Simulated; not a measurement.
# O4I2Br2Ba2, r2SCAN: a self-consistent calculation at fixed positions

Program: an electronic-structure code (development build), plane waves with its own PAW datasets. The cell is a known structure type with other elements put in, then strained and with its atoms displaced. It was generated, and needn't be a real material.

## Input

Lengths are in Å, energies in eV and positions fractional. Keys for the starting density, mixing and convergence are left out.

```yaml
crystal:
  lattice:
    - [5.997227, -0.155853, 0.041807]
    - [3.179251, -7.281097, 0.19619]
    - [-0.040232, 0.145535, -5.655648]
  atoms:
    - { symbol: O, position: [0.259537, 0.996336, 0.93144] }
    - { symbol: O, position: [0.763492, 0.008229, 0.494804] }
    - { symbol: O, position: [0.710691, 0.995805, 0.01698] }
    - { symbol: O, position: [0.253491, 0.974908, 0.473956] }
    - { symbol: I, position: [0.735366, 0.491303, 0.733375] }
    - { symbol: I, position: [0.25298, 0.490782, 0.237301] }
    - { symbol: Br, position: [0.077483, 0.868441, 0.74738] }
    - { symbol: Br, position: [0.926141, 0.12577, 0.220098] }
    - { symbol: Ba, position: [0.390831, 0.218641, 0.708551] }
    - { symbol: Ba, position: [0.624419, 0.786699, 0.235422] }
kpoints:
  mp_grid: { grid: [4, 3, 3], shift: [0.0, 0.5, 0.0] }
magnetization:
  spin_polarized: false
scf:
  occupations: { method: fermi_dirac }
  lower_state_search: "off"
hamiltonian:
  pseudopotentials: { kind: paw }
  xc: r2scan
basis:
  ecutwfc: 500
```

## Result

- Free energy: -34840.8955 eV per cell, -3484.0896 eV per atom (its zero depends on the PAW datasets)
- Energy extrapolated to zero smearing: -34840.7785 eV per cell
- Valence electrons: 92
- k-points at the start of the run: 19
- Spin: not polarised

Electrons near each atom are the smooth valence density's integral over a sphere (radii in Å: O 0.95, I 1.40, Br 1.40, Ba 1.40). The spheres may overlap, only waves up to 11 Å⁻¹ are summed, and the values aren't ionic charges.

| Atom | Electrons |
|---|---|
| O 1 | 5.46 |
| O 2 | 5.48 |
| O 3 | 5.47 |
| O 4 | 5.45 |
| I 5 | 15.14 |
| I 6 | 15.14 |
| Br 7 | 5.85 |
| Br 8 | 5.75 |
| Ba 9 | 7.41 |
| Ba 10 | 7.45 |

Long-wave Fourier components of the smooth valence density, as its integral over the cell times exp(-iG·r), in electrons:

| h k l | d, Å | Re | Im |
|---|---|---|---|
| 0 1 0 | 7.189 | 3.64 | -0.76 |
| 0 0 1 | 5.650 | -1.09 | 0.43 |
| 1 1 0 | 5.632 | -0.10 | 0.75 |
| 1 0 0 | 5.434 | -3.98 | 0.22 |
| 0 1 -1 | 4.553 | -4.72 | 0.77 |
| 0 1 1 | 4.339 | 5.12 | 1.38 |
| 1 1 -1 | 4.052 | -20.1 | -1.62 |
| 1 0 1 | 3.932 | -12.7 | -1.56 |
| 1 1 1 | 3.929 | 16.1 | 3.88 |
| 1 0 -1 | 3.902 | 11.8 | 0.68 |
| 1 2 0 | 3.838 | 6.71 | -0.49 |
| 1 -1 0 | 3.654 | 5.75 | -0.14 |
| 0 2 0 | 3.595 | 33.9 | 4.39 |
| 1 2 -1 | 3.248 | 28.7 | -0.76 |

This state isn't known to be the ground state.
